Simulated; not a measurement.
# F12Sb2Mn, a composed functional: a self-consistent calculation at fixed positions

Program: an electronic-structure code (development build), plane waves with its own PAW datasets. The cell is strained, with displaced atoms. It was generated, and needn't be a real material.

## Input

Lengths are in Å, energies in eV and positions fractional. Keys for the starting density, mixing and convergence are left out.

```yaml
crystal:
  lattice:
    - [5.349177, -0.013716, -0.067534]
    - [2.6329, 4.771644, 0.099999]
    - [0.01542, 2.8449, 8.470273]
  atoms:
    - { symbol: F, position: [0.958355, 0.236227, 0.570252] }
    - { symbol: F, position: [0.043505, 0.754144, 0.43151] }
    - { symbol: F, position: [0.971741, 0.241319, 0.861402] }
    - { symbol: F, position: [0.028895, 0.764794, 0.136648] }
    - { symbol: Sb, position: [0.235967, 0.991243, 0.766743] }
    - { symbol: Sb, position: [0.769101, 0.008522, 0.241243] }
    - { symbol: F, position: [0.521395, 0.76816, 0.932623] }
    - { symbol: F, position: [0.477909, 0.221384, 0.071038] }
    - { symbol: Mn, position: [0.504583, 0.496172, 0.49555] }
    - { symbol: F, position: [0.476692, 0.774434, 0.629748] }
    - { symbol: F, position: [0.535669, 0.217773, 0.366898] }
    - { symbol: F, position: [0.040368, 0.769291, 0.787293] }
    - { symbol: F, position: [0.942479, 0.245716, 0.203792] }
    - { symbol: F, position: [0.416726, 0.224356, 0.69248] }
    - { symbol: F, position: [0.585342, 0.766843, 0.310386] }
kpoints:
  mp_grid: { grid: [4, 4, 2], shift: [0.5, 0.0, 0.5] }
magnetization:
  spin_polarized: false
scf:
  occupations: { method: fermi_dirac }
  lower_state_search: "off"
hamiltonian:
  pseudopotentials: { kind: paw }
  xc: { exchange: r2scan, correlation: pbe }
basis:
  ecutwfc: 500
```

## Result

- Free energy: -26618.1222 eV per cell, -1774.5415 eV per atom (its zero depends on the PAW datasets)
- Energy extrapolated to zero smearing: -26617.9901 eV per cell
- Valence electrons: 129
- k-points at the start of the run: 16
- Spin: not polarised

Electrons near each atom are the smooth valence density's integral over a sphere (radii in Å: F 0.96, Sb 1.40, Mn 1.40). The spheres may overlap, only waves up to 11 Å⁻¹ are summed, and the values aren't ionic charges.

| Atom | Electrons |
|---|---|
| F 1 | 6.80 |
| F 2 | 6.82 |
| F 3 | 6.79 |
| F 4 | 6.77 |
| Sb 5 | 14.39 |
| Sb 6 | 14.44 |
| F 7 | 6.84 |
| F 8 | 6.81 |
| Mn 9 | 14.05 |
| F 10 | 6.77 |
| F 11 | 6.82 |
| F 12 | 6.75 |
| F 13 | 6.77 |
| F 14 | 6.80 |
| F 15 | 6.79 |

Long-wave Fourier components of the smooth valence density, as the integral over the cell of the density times exp(-iG·r), in electrons:

| h k l | d, Å | Re | Im |
|---|---|---|---|
| 0 0 1 | 8.387 | -13.4 | -0.40 |
| 0 1 1 | 4.685 | 12.6 | 0.58 |
| 1 0 0 | 4.612 | -8.97 | 1.41 |
| 1 1 0 | 4.578 | 16.4 | -0.35 |
| 0 1 0 | 4.487 | 18.0 | -0.14 |
| 1 0 -1 | 4.396 | -15.4 | -1.46 |
| 1 1 1 | 4.340 | 16.6 | -1.65 |
| 0 0 2 | 4.194 | -15.9 | 0.90 |
| 0 1 2 | 3.783 | -40.7 | 0.09 |
| 1 0 1 | 3.760 | 39.6 | -0.44 |
| 1 1 -1 | 3.760 | -39.3 | 0.12 |
| 0 1 -1 | 3.488 | 13.4 | -0.88 |
| 1 0 -2 | 3.432 | -14.0 | 0.60 |
| 1 1 2 | 3.392 | 12.7 | -0.17 |

This state isn't known to be the ground state. Spin polarisation was switched off, and a magnetic state may lie much lower.
